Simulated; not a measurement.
# F11NaZr2Ag, PBE: a self-consistent calculation at fixed positions

Program: an electronic-structure code (development build), plane waves with its own PAW datasets. The cell matches entry 1509316 of the Crystallography Open Database, at 1.047 times its volume per atom.

## Input

Lengths are in Å, energies in eV and positions fractional. Keys for the starting density, mixing and convergence are left out.

```yaml
crystal:
  lattice:
    - [7.93007, 0.0, 0.0]
    - [-0.667308, 5.749783, 0.0]
    - [-2.178266, -1.913199, 5.164284]
  atoms:
    - { symbol: F, position: [0.3462, 0.7313, 0.6012] }
    - { symbol: F, position: [0.6538, 0.2687, 0.3988] }
    - { symbol: F, position: [0.0108, 0.3366, 0.3448] }
    - { symbol: F, position: [0.9892, 0.6634, 0.6552] }
    - { symbol: Na, position: [0.0, 0.0, 0.0] }
    - { symbol: F, position: [0.5, 0.5, 0.0] }
    - { symbol: F, position: [0.3136, 0.222, 0.519] }
    - { symbol: F, position: [0.6864, 0.778, 0.481] }
    - { symbol: Zr, position: [0.2311, 0.5042, 0.7359] }
    - { symbol: Zr, position: [0.7689, 0.4958, 0.2641] }
    - { symbol: F, position: [0.1106, 0.2627, 0.8416] }
    - { symbol: F, position: [0.8894, 0.7373, 0.1584] }
    - { symbol: F, position: [0.7144, 0.204, 0.9431] }
    - { symbol: F, position: [0.2856, 0.796, 0.0569] }
    - { symbol: Ag, position: [0.5, 0.0, 0.5] }
kpoints:
  mp_grid: { grid: [3, 4, 4], shift: [0.5, 0.0, 0.5] }
magnetization:
  spin_polarized: false
scf:
  occupations: { method: methfessel_paxton, width: 0.0599 }
  lower_state_search: "off"
hamiltonian:
  pseudopotentials: { kind: paw }
  xc: pbe
basis:
  ecutwfc: 420
```

## Result

- Free energy: -26352.4320 eV per cell, -1756.8288 eV per atom (its zero depends on the PAW datasets)
- Energy extrapolated to zero smearing: -26352.4305 eV per cell
- Valence electrons: 129
- k-points at the start of the run: 24
- Spin: not polarised

Electrons near each atom are the smooth valence density's integral over a sphere (radii in Å: F 0.96, Na 1.40, Zr 1.40, Ag 1.40). The spheres may overlap, only waves up to 11 Å⁻¹ are summed, and the values aren't ionic charges.

| Atom | Electrons |
|---|---|
| F 1 | 6.72 |
| F 2 | 6.72 |
| F 3 | 6.75 |
| F 4 | 6.75 |
| Na 5 | 8.29 |
| F 6 | 6.75 |
| F 7 | 6.71 |
| F 8 | 6.71 |
| Zr 9 | 10.31 |
| Zr 10 | 10.31 |
| F 11 | 6.73 |
| F 12 | 6.73 |
| F 13 | 6.72 |
| F 14 | 6.72 |
| Ag 15 | 17.86 |

Long-wave Fourier components of the smooth valence density, as the integral over the cell of the density times exp(-iG·r), in electrons:

| h k l | d, Å | Re | Im |
|---|---|---|---|
| 1 0 0 | 7.152 | -5.46 | 0.00 |
| 1 0 -1 | 5.396 | -3.48 | 0.00 |
| 0 1 0 | 5.392 | -3.60 | 0.00 |
| 0 0 1 | 5.164 | -14.6 | 0.00 |
| 1 -1 0 | 4.920 | -14.4 | 0.00 |
| 0 1 -1 | 4.615 | -6.78 | 0.00 |
| 1 1 -1 | 4.209 | 56.6 | 0.00 |
| 1 1 0 | 3.875 | -8.40 | 0.00 |
| 2 0 -1 | 3.772 | -9.89 | 0.00 |
| 1 -1 1 | 3.614 | 2.99 | 0.00 |
| 2 0 0 | 3.576 | 4.38 | 0.00 |
| 1 0 1 | 3.541 | 42.8 | 0.00 |
| 1 -1 -1 | 3.512 | 36.6 | 0.00 |
| 2 -1 0 | 3.384 | 37.4 | 0.00 |

This state isn't known to be the ground state.
